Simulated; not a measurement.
# O5Ti2Hg2, PBE +U: a self-consistent calculation at fixed positions

Program: an electronic-structure code (development build), plane waves with its own PAW datasets. The cell is a crystal's, with a point defect. It was generated, and needn't be a real material.

## Input

Lengths are in Å, energies in eV and positions fractional. Keys for the starting density, mixing and convergence are left out.

```yaml
crystal:
  lattice:
    - [2.654824, 4.600946, -0.003923]
    - [-2.659945, 4.603902, -0.004669]
    - [-2.657609, 1.531434, 4.479541]
  atoms:
    - { symbol: O, position: [0.654836, 0.125792, 0.747154] }
    - { symbol: O, position: [0.263637, 0.894688, 0.748829] }
    - { symbol: O, position: [0.735035, 0.089372, 0.280321] }
    - { symbol: O, position: [0.317492, 0.915051, 0.251608] }
    - { symbol: O, position: [0.165178, 0.533636, 0.229605] }
    - { symbol: Ti, position: [0.998379, 0.00474, 0.00537], spin: 1.0 }
    - { symbol: Ti, position: [0.482745, 0.01651, 0.497339], spin: 1.0 }
    - { symbol: Hg, position: [0.223463, 0.531806, 0.712767] }
    - { symbol: Hg, position: [0.729358, 0.520238, 0.223461] }
kpoints:
  mp_grid: { grid: [4, 5, 4], shift: [0.0, 0.5, 0.0] }
magnetization:
  spin_polarized: true
scf:
  occupations: { method: fermi_dirac, width: 0.0628 }
  lower_state_search: "off"
hamiltonian:
  pseudopotentials: { kind: paw }
  xc: pbe
  hubbard:
    projectors: all-electron-ortho-atomic
    sites: [{ species: Ti, l: d, u: 1.9, j: 0.81 }]
total_charge: -1
basis:
  ecutwfc: 420
```

## Result

- Free energy: -35448.8551 eV per cell, -3938.7617 eV per atom (its zero depends on the PAW datasets)
- Energy extrapolated to zero smearing: -35448.8343 eV per cell
- Valence electrons: 95
- k-points at the start of the run: 42
- Spin: collinear
- Total spin moment of the cell: about 0.9 μB

Electrons near each atom are the smooth valence density's integral over a sphere (radii in Å: O 0.95, Ti 1.40, Hg 1.40). The spheres may overlap, only waves up to 11 Å⁻¹ are summed, and the values aren't ionic charges. The spin moments are the program's own, from other spheres that don't overlap.

| Atom | Electrons | Spin moment, μB |
|---|---|---|
| O 1 | 5.75 | 0.00 |
| O 2 | 5.78 | 0.00 |
| O 3 | 5.77 | -0.01 |
| O 4 | 5.78 | -0.01 |
| O 5 | 5.76 | -0.03 |
| Ti 6 | 12.06 | 0.18 |
| Ti 7 | 11.94 | 0.32 |
| Hg 8 | 18.76 | 0.00 |
| Hg 9 | 18.69 | 0.02 |

Long-wave Fourier components of the smooth valence density, as its integral over the cell times exp(-iG·r), in electrons:

| h k l | d, Å | Re | Im |
|---|---|---|---|
| 0 0 1 | 4.481 | -1.55 | -5.77 |
| 1 1 0 | 4.357 | 5.55 | 5.06 |
| 0 1 1 | 4.355 | -0.20 | 4.92 |
| 1 0 0 | 4.352 | -2.65 | -5.83 |
| 0 1 0 | 3.801 | -0.94 | 4.11 |
| 1 0 -1 | 3.798 | -8.86 | 4.34 |
| 1 1 1 | 3.794 | -9.26 | -3.50 |
| 1 1 -1 | 2.717 | 32.2 | -7.05 |
| 0 1 2 | 2.713 | 27.2 | 6.02 |
| 1 0 1 | 2.713 | 32.5 | 4.58 |
| 1 2 1 | 2.659 | 28.6 | -0.46 |
| 1 -1 -1 | 2.657 | 29.4 | 2.32 |
| 2 1 0 | 2.656 | 22.7 | 5.95 |
| 0 1 -1 | 2.323 | -0.94 | -2.02 |

This state isn't known to be the ground state.
